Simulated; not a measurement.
# O6OsBa2Ho, r2SCAN +U: a self-consistent calculation at fixed positions

Program: an electronic-structure code (development build), plane waves with its own PAW datasets. The cell is a known structure type with other elements put in, then strained and with its atoms displaced. It was generated, and needn't be a real material.

## Input

Lengths are in Å, energies in eV and positions fractional. Keys for the starting density, mixing and convergence are left out.

```yaml
crystal:
  lattice:
    - [0.008355, 4.109975, 4.225541]
    - [4.100441, 0.025433, 4.208464]
    - [4.101709, 4.094166, 0.024165]
  atoms:
    - { symbol: O, position: [0.776403, 0.225982, 0.251796] }
    - { symbol: O, position: [0.216612, 0.773667, 0.235779] }
    - { symbol: O, position: [0.262844, 0.773639, 0.748471] }
    - { symbol: O, position: [0.745205, 0.233652, 0.77668] }
    - { symbol: O, position: [0.232279, 0.24713, 0.745249] }
    - { symbol: O, position: [0.742528, 0.771549, 0.216957] }
    - { symbol: Os, position: [0.998001, 0.021093, 0.987361], spin: 2.0 }
    - { symbol: Ba, position: [0.24022, 0.242572, 0.265082] }
    - { symbol: Ba, position: [0.74708, 0.722901, 0.754633] }
    - { symbol: Ho, position: [0.479495, 0.497455, 0.525517], spin: -4.0 }
kpoints:
  mp_grid: { grid: [4, 4, 4], shift: [0.5, 0.0, 0.5] }
magnetization:
  spin_polarized: true
scf:
  occupations: { method: methfessel_paxton, width: 0.0301 }
hamiltonian:
  pseudopotentials: { kind: paw }
  xc: r2scan
  hubbard:
    projectors: all-electron-ortho-atomic
    sites: [{ species: Ho, l: f, u: 4.82, j: 0.8 }]
basis:
  ecutwfc: 500
```

## Result

- Free energy: -38081.9478 eV per cell, -3808.1948 eV per atom (its zero depends on the PAW datasets)
- Energy extrapolated to zero smearing: -38081.9478 eV per cell
- Valence electrons: 93
- k-points at the start of the run: 32
- Spin: collinear
- Total spin moment of the cell: about -1.0 μB

Electrons near each atom are the smooth valence density's integral over a sphere (radii in Å: O 0.95, Os 1.40, Ba 1.40, Ho 1.40). The spheres may overlap, only waves up to 11 Å⁻¹ are summed, and the values aren't ionic charges. The spin moments are the program's own, from other spheres that don't overlap.

| Atom | Electrons | Spin moment, μB |
|---|---|---|
| O 1 | 5.77 | 0.15 |
| O 2 | 5.78 | 0.16 |
| O 3 | 5.80 | 0.09 |
| O 4 | 5.82 | 0.15 |
| O 5 | 5.81 | 0.11 |
| O 6 | 5.69 | 0.07 |
| Os 7 | 15.54 | 1.28 |
| Ba 8 | 7.38 | 0.01 |
| Ba 9 | 7.39 | 0.01 |
| Ho 10 | 19.30 | -3.90 |

Eigenvalues of the Hubbard occupation matrices (spin up; spin down):

- Ho 10 4f: 0.00 0.01 0.02 0.02 1.00 1.00 1.00; 1.00 1.00 1.00 1.00 1.00 1.00 1.00

Long-wave Fourier components of the smooth valence density, as the integral over the cell of the density times exp(-iG·r), in electrons:

| h k l | d, Å | Re | Im |
|---|---|---|---|
| 1 1 1 | 4.790 | -1.61 | -0.14 |
| 1 0 0 | 4.777 | -2.59 | -1.88 |
| 0 0 1 | 4.754 | -2.75 | 3.68 |
| 0 1 0 | 4.751 | -1.80 | -1.95 |
| 1 1 0 | 4.205 | 26.9 | -1.16 |
| 0 1 1 | 4.097 | 27.0 | -3.42 |
| 1 0 1 | 4.089 | 27.0 | 0.71 |
| 2 1 1 | 2.946 | 19.7 | -3.63 |
| 1 2 1 | 2.937 | 19.5 | 0.42 |
| 1 0 -1 | 2.932 | 18.9 | 6.76 |
| 0 1 -1 | 2.917 | 19.3 | 3.05 |
| 1 1 2 | 2.898 | 18.9 | 1.39 |
| 1 -1 0 | 2.891 | 19.3 | 3.35 |
| 2 2 1 | 2.532 | -3.98 | -3.31 |

This state isn't known to be the ground state. An open f shell has many self-consistent states, and a run often ends in a higher one.
